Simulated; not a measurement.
# Ge2Al4Tb2Ni, a composed functional: a self-consistent calculation at fixed positions

Program: an electronic-structure code (development build), plane waves with its own PAW datasets. The cell is a crystal's, with a point defect. It was generated, and needn't be a real material.

## Input

Lengths are in Å, energies in eV and positions fractional. Keys for the starting density, mixing and convergence are left out.

```yaml
crystal:
  lattice:
    - [0.000538, 4.052983, -0.002298]
    - [4.038478, 0.000538, -0.004373]
    - [2.029738, 2.032135, -9.486043]
  atoms:
    - { symbol: Ge, position: [0.106467, 0.544237, 0.864349] }
    - { symbol: Al, position: [0.58356, 0.13789, 0.867256] }
    - { symbol: Al, position: [0.940036, 0.395481, 0.153621] }
    - { symbol: Al, position: [0.375788, 0.954121, 0.147666] }
    - { symbol: Tb, position: [0.147702, 0.182441, 0.632641] }
    - { symbol: Tb, position: [0.812423, 0.808733, 0.380873] }
    - { symbol: Ge, position: [0.315188, 0.344777, 0.328842] }
    - { symbol: Al, position: [0.618658, 0.621455, 0.675377] }
    - { symbol: Ni, position: [0.022168, 0.011927, 0.015375] }
kpoints:
  mp_grid: { grid: [5, 5, 2], shift: [0.5, 0.5, 0.5] }
magnetization:
  spin_polarized: false
scf:
  occupations: { method: gaussian, width: 0.0808 }
  lower_state_search: standard
hamiltonian:
  pseudopotentials: { kind: paw }
  xc: { exchange: r2scan, correlation: pbesol }
basis:
  ecutwfc: 500
```

## Result

- Free energy: -36564.2214 eV per cell, -4062.6913 eV per atom (its zero depends on the PAW datasets)
- Energy extrapolated to zero smearing: -36564.2099 eV per cell
- Valence electrons: 96
- k-points at the start of the run: 25
- Spin: not polarised

Electrons near each atom are the smooth valence density's integral over a sphere (radii in Å: Ge 1.40, Al 1.40, Tb 1.40, Ni 1.38). The spheres may overlap, only waves up to 11 Å⁻¹ are summed, and the values aren't ionic charges.

| Atom | Electrons |
|---|---|
| Ge 1 | 13.25 |
| Al 2 | 2.42 |
| Al 3 | 2.46 |
| Al 4 | 2.60 |
| Tb 5 | 16.97 |
| Tb 6 | 16.96 |
| Ge 7 | 13.32 |
| Al 8 | 2.50 |
| Ni 9 | 18.26 |

Long-wave Fourier components of the smooth valence density, as its integral over the cell times exp(-iG·r), in electrons:

| h k l | d, Å | Re | Im |
|---|---|---|---|
| 0 0 1 | 9.483 | -1.78 | -2.28 |
| 0 0 2 | 4.741 | 5.23 | 15.8 |
| 1 0 1 | 3.964 | 24.7 | 5.73 |
| 1 0 0 | 3.963 | 31.4 | -16.5 |
| 0 1 1 | 3.952 | 12.0 | -0.55 |
| 0 1 0 | 3.948 | 9.15 | -7.47 |
| 1 0 2 | 3.414 | 7.23 | 4.32 |
| 1 0 -1 | 3.410 | 2.28 | -13.1 |
| 0 1 2 | 3.407 | 0.68 | -12.3 |
| 0 1 -1 | 3.400 | -1.90 | 6.52 |
| 0 0 3 | 3.161 | 31.3 | 0.03 |
| 1 1 1 | 2.861 | 33.8 | 0.24 |
| 1 -1 0 | 2.860 | 35.1 | 6.38 |
| 1 0 3 | 2.771 | 26.5 | -5.45 |

This state isn't known to be the ground state.
